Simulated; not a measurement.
# NiSnHf, PBE: a self-consistent calculation at fixed positions

Program: an electronic-structure code (development build), plane waves with its own PAW datasets. The cell is a known structure type with other elements put in, at an estimated volume. It was generated, and needn't be a real material.

## Input

Lengths are in Å, energies in eV and positions fractional. Keys for the starting density, mixing and convergence are left out.

```yaml
crystal:
  lattice:
    - [0.0, 3.068708, 3.068708]
    - [3.068708, 0.0, 3.068708]
    - [3.068708, 3.068708, 0.0]
  atoms:
    - { symbol: Ni, position: [0.5, 0.5, 0.5] }
    - { symbol: Sn, position: [0.0, 0.0, 0.0] }
    - { symbol: Hf, position: [0.25, 0.25, 0.25] }
kpoints:
  mp_grid: { grid: [5, 5, 5], shift: [0.0, 0.0, 0.0] }
magnetization:
  spin_polarized: false
scf:
  occupations: { method: fermi_dirac }
  lower_state_search: "off"
hamiltonian:
  pseudopotentials: { kind: paw }
  xc: pbe
basis:
  ecutwfc: 420
```

## Result

- Free energy: -27584.1589 eV per cell, -9194.7196 eV per atom (its zero depends on the PAW datasets)
- Energy extrapolated to zero smearing: -27584.1258 eV per cell
- Valence electrons: 58
- k-points at the start of the run: 10
- Spin: not polarised

Electrons near each atom are the smooth valence density's integral over a sphere (radii in Å: Ni 1.38, Sn 1.40, Hf 1.40). The spheres may overlap, only waves up to 11 Å⁻¹ are summed, and the values aren't ionic charges.

| Atom | Electrons |
|---|---|
| Ni 1 | 17.62 |
| Sn 2 | 12.60 |
| Hf 3 | 24.35 |

Long-wave Fourier components of the smooth valence density, as its integral over the cell times exp(-iG·r), in electrons:

| h k l | d, Å | Re | Im |
|---|---|---|---|
| 0 0 1 | 3.543 | -5.32 | -19.1 |
| 0 1 0 | 3.543 | -5.32 | -19.1 |
| 1 0 0 | 3.543 | -5.32 | -19.1 |
| 1 1 1 | 3.543 | -5.32 | 19.1 |
| 0 1 1 | 3.069 | 4.41 | 0.00 |
| 1 0 1 | 3.069 | 4.41 | 0.00 |
| 1 1 0 | 3.069 | 4.41 | 0.00 |
| 0 1 -1 | 2.170 | 30.2 | 0.00 |
| 1 0 -1 | 2.170 | 30.2 | 0.00 |
| 1 1 2 | 2.170 | 30.2 | 0.00 |
| 1 2 1 | 2.170 | 30.2 | 0.00 |
| 1 -1 0 | 2.170 | 30.2 | 0.00 |
| 2 1 1 | 2.170 | 30.2 | 0.00 |
| 1 1 -1 | 1.851 | -5.12 | -11.0 |

This state isn't known to be the ground state.
